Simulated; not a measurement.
# Rh4Pr2, PBE: a self-consistent calculation at fixed positions

Program: an electronic-structure code (development build), plane waves with its own PAW datasets. The cell matches entry 1538206 of the Crystallography Open Database, at 0.966 times its volume per atom.

## Input

Lengths are in Å, energies in eV and positions fractional. Keys for the starting density, mixing and convergence are left out.

```yaml
crystal:
  lattice:
    - [0.0, 3.74685896, 3.74685896]
    - [3.74685896, 0.0, 3.74685896]
    - [3.74685896, 3.74685896, 0.0]
  atoms:
    - { symbol: Rh, position: [0.625, 0.625, 0.625], spin: 1, spin_axis: [0.70711, 0.70711, 0.0] }
    - { symbol: Rh, position: [0.125, 0.625, 0.625], spin: 1, spin_axis: [0.70711, 0.70711, 0.0] }
    - { symbol: Rh, position: [0.625, 0.625, 0.125], spin: 1, spin_axis: [0.70711, 0.70711, 0.0] }
    - { symbol: Rh, position: [0.625, 0.125, 0.625], spin: 1, spin_axis: [0.70711, 0.70711, 0.0] }
    - { symbol: Pr, position: [0.0, 0.0, 0.0], spin: 2, spin_axis: [0.70711, 0.70711, 0.0] }
    - { symbol: Pr, position: [0.25, 0.25, 0.25], spin: 2, spin_axis: [0.70711, 0.70711, 0.0] }
kpoints:
  mp_grid: { grid: [4, 4, 4], shift: [0.0, 0.0, 0.0] }
magnetization:
  noncollinear: true
  spin_orbit: false
scf:
  occupations: { method: fermi_dirac }
hamiltonian:
  pseudopotentials: { kind: paw }
  xc: pbe
basis:
  ecutwfc: 420
```

## Result

- Free energy: -39484.8093 eV per cell, -6580.8016 eV per atom (its zero depends on the PAW datasets)
- Energy extrapolated to zero smearing: -39484.6025 eV per cell
- Valence electrons: 94
- k-points at the start of the run: 8
- Spin: spinor wavefunctions
- Total spin moment of the cell: about (2.5, 2.5, 0.0) μB

Electrons near each atom are the smooth valence density's integral over a sphere (radii in Å: Rh 1.40, Pr 1.40). The spheres may overlap, only waves up to 11 Å⁻¹ are summed, and the values aren't ionic charges. The spin moments are the program's own, under a smooth weight round each atom that overlaps its neighbours', so an atom can show some of a neighbour's spin and they needn't add up to the total.

| Atom | Electrons | Spin moment (x, y, z), μB |
|---|---|---|
| Rh 1 | 16.45 | -0.10, -0.10, 0.00 |
| Rh 2 | 16.45 | -0.10, -0.10, 0.00 |
| Rh 3 | 16.45 | -0.10, -0.10, 0.00 |
| Rh 4 | 16.45 | -0.10, -0.10, 0.00 |
| Pr 5 | 10.62 | 1.24, 1.24, 0.00 |
| Pr 6 | 10.62 | 1.24, 1.24, 0.00 |

Long-wave Fourier components of the smooth valence density, as its integral over the cell times exp(-iG·r), in electrons:

| h k l | d, Å | Re | Im |
|---|---|---|---|
| 0 1 0 | 4.327 | -10.7 | 10.7 |
| 1 0 0 | 4.327 | -10.7 | 10.7 |
| 1 1 1 | 4.327 | -10.7 | -10.7 |
| 0 0 1 | 4.327 | -10.7 | 10.7 |
| 0 1 -1 | 2.649 | 9.07 | 0.00 |
| 1 0 -1 | 2.649 | 9.07 | 0.00 |
| 1 1 2 | 2.649 | 9.07 | 0.00 |
| 1 2 1 | 2.649 | 9.07 | 0.00 |
| 1 -1 0 | 2.649 | 9.07 | 0.00 |
| 2 1 1 | 2.649 | 9.07 | 0.00 |
| 1 2 2 | 2.259 | 14.6 | -14.6 |
| 2 1 2 | 2.259 | 14.6 | -14.6 |
| 0 1 2 | 2.259 | 14.6 | 14.6 |
| 0 2 1 | 2.259 | 14.6 | 14.6 |

This state isn't known to be the ground state. An open f shell has many self-consistent states, and a run often ends in a higher one.
